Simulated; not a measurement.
# Ni3Al3Tb3, PBEsol: a self-consistent calculation at fixed positions

Program: an electronic-structure code (development build), plane waves with its own PAW datasets. The cell is disordered. It was generated, and needn't be a real material.

## Input

Lengths are in Å, energies in eV and positions fractional. Keys for the starting density, mixing and convergence are left out.

```yaml
crystal:
  lattice:
    - [6.492194, -0.413472, 0.17827]
    - [0.985387, 5.377626, -0.594308]
    - [-0.251459, 0.094797, 5.2339]
  atoms:
    - { symbol: Ni, position: [0.462925, 0.92835, 0.110987] }
    - { symbol: Al, position: [0.940426, 0.894959, 0.364738] }
    - { symbol: Al, position: [0.740366, 0.090896, 0.901463] }
    - { symbol: Al, position: [0.703191, 0.353113, 0.30203] }
    - { symbol: Ni, position: [0.126811, 0.945316, 0.848004] }
    - { symbol: Ni, position: [0.575457, 0.859792, 0.549447] }
    - { symbol: Tb, position: [0.88503, 0.539641, 0.78837] }
    - { symbol: Tb, position: [0.143483, 0.312343, 0.27231] }
    - { symbol: Tb, position: [0.391939, 0.488239, 0.796128] }
kpoints:
  mp_grid: { grid: [3, 4, 4], shift: [0.5, 0.5, 0.0] }
magnetization:
  spin_polarized: false
scf:
  occupations: { method: cold, width: 0.2858 }
  lower_state_search: "off"
hamiltonian:
  pseudopotentials: { kind: paw }
  xc: pbesol
basis:
  ecutwfc: 420
```

## Result

- Free energy: -48483.8305 eV per cell, -5387.0923 eV per atom (its zero depends on the PAW datasets)
- Energy extrapolated to zero smearing: -48483.4939 eV per cell
- Valence electrons: 120
- k-points at the start of the run: 24
- Spin: not polarised

Electrons near each atom are the smooth valence density's integral over a sphere (radii in Å: Ni 1.38, Al 1.40, Tb 1.40). The spheres may overlap, only waves up to 11 Å⁻¹ are summed, and the values aren't ionic charges.

| Atom | Electrons |
|---|---|
| Ni 1 | 17.45 |
| Al 2 | 1.92 |
| Al 3 | 2.32 |
| Al 4 | 2.08 |
| Ni 5 | 17.43 |
| Ni 6 | 17.44 |
| Tb 7 | 17.01 |
| Tb 8 | 17.00 |
| Tb 9 | 16.94 |

Long-wave Fourier components of the smooth valence density, as its integral over the cell times exp(-iG·r), in electrons:

| h k l | d, Å | Re | Im |
|---|---|---|---|
| 1 0 0 | 6.465 | -8.45 | -15.7 |
| 0 1 0 | 5.438 | 5.29 | 12.0 |
| 0 0 1 | 5.215 | 12.2 | 20.6 |
| 1 1 0 | 4.412 | -26.1 | -21.8 |
| 1 0 -1 | 4.080 | 11.5 | -18.8 |
| 1 0 1 | 4.038 | -1.06 | -9.47 |
| 0 1 -1 | 3.961 | 22.2 | 13.1 |
| 1 -1 0 | 3.949 | -1.77 | 12.5 |
| 0 1 1 | 3.594 | -14.2 | -15.3 |
| 1 1 -1 | 3.521 | 18.6 | -26.6 |
| 1 -1 1 | 3.250 | 16.5 | -9.90 |
| 1 1 1 | 3.234 | 7.61 | 19.0 |
| 2 0 0 | 3.233 | 21.1 | -7.00 |
| 1 -1 -1 | 3.056 | -24.8 | -28.3 |

This state isn't known to be the ground state.
